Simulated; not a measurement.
# N2Co4, a composed functional: a self-consistent calculation at fixed positions

Program: an electronic-structure code (development build), plane waves with its own PAW datasets. The cell is a known structure type with other elements put in, at an estimated volume. It was generated, and needn't be a real material.

## Input

Lengths are in Å, energies in eV and positions fractional. Keys for the starting density, mixing and convergence are left out.

```yaml
crystal:
  lattice:
    - [0.0, 3.186183, 3.186183]
    - [3.186183, 0.0, 3.186183]
    - [3.186183, 3.186183, 0.0]
  atoms:
    - { symbol: "N", position: [0.0, 0.0, 0.0] }
    - { symbol: "N", position: [0.25, 0.25, 0.25] }
    - { symbol: Co, position: [0.625, 0.625, 0.625], spin: 3.0 }
    - { symbol: Co, position: [0.125, 0.625, 0.625], spin: 3.0 }
    - { symbol: Co, position: [0.625, 0.625, 0.125], spin: 3.0 }
    - { symbol: Co, position: [0.625, 0.125, 0.625], spin: 3.0 }
kpoints:
  mp_grid: { grid: [5, 5, 5], shift: [0, 0, 0] }
magnetization:
  spin_polarized: true
scf:
  occupations: { method: fermi_dirac, width: 0.0361 }
hamiltonian:
  pseudopotentials: { kind: paw }
  xc:
    exchange: pbe
    correlation: pbe
    exx: { coeff: 0.23, omega: 0.177 }
basis:
  ecutwfc: 420
```

## Result

- Free energy: -21253.9251 eV per cell, -3542.3209 eV per atom (its zero depends on the PAW datasets)
- Energy extrapolated to zero smearing: -21253.9226 eV per cell
- Valence electrons: 78
- k-points at the start of the run: 10
- Spin: collinear
- Total spin moment of the cell: about 10.4 μB

Electrons near each atom are the smooth valence density's integral over a sphere (radii in Å: N 1.02, Co 1.39). The spheres may overlap, only waves up to 11 Å⁻¹ are summed, and the values aren't ionic charges. The spin moments are the program's own, from other spheres that don't overlap.

| Atom | Electrons | Spin moment, μB |
|---|---|---|
| N 1 | 4.34 | 0.90 |
| N 2 | 4.34 | 0.90 |
| Co 3 | 16.96 | 2.20 |
| Co 4 | 16.95 | 2.25 |
| Co 5 | 16.98 | 2.19 |
| Co 6 | 16.95 | 2.23 |

Long-wave Fourier components of the smooth valence density, as its integral over the cell times exp(-iG·r), in electrons:

| h k l | d, Å | Re | Im |
|---|---|---|---|
| 0 0 1 | 3.679 | -15.6 | 15.6 |
| 0 1 0 | 3.679 | -15.6 | 15.6 |
| 1 0 0 | 3.679 | -15.6 | 15.6 |
| 1 1 1 | 3.679 | -15.6 | -15.6 |
| 0 1 -1 | 2.253 | 4.92 | 0.00 |
| 1 0 -1 | 2.253 | 4.94 | 0.00 |
| 1 1 2 | 2.253 | 4.94 | 0.00 |
| 1 2 1 | 2.253 | 4.94 | 0.00 |
| 1 -1 0 | 2.253 | 4.98 | 0.00 |
| 2 1 1 | 2.253 | 4.94 | 0.00 |
| 0 1 2 | 1.921 | 14.8 | 14.8 |
| 0 2 1 | 1.921 | 14.8 | 14.8 |
| 1 0 2 | 1.921 | 14.8 | 14.8 |
| 1 1 -1 | 1.921 | 14.8 | -14.8 |

This state isn't known to be the ground state.
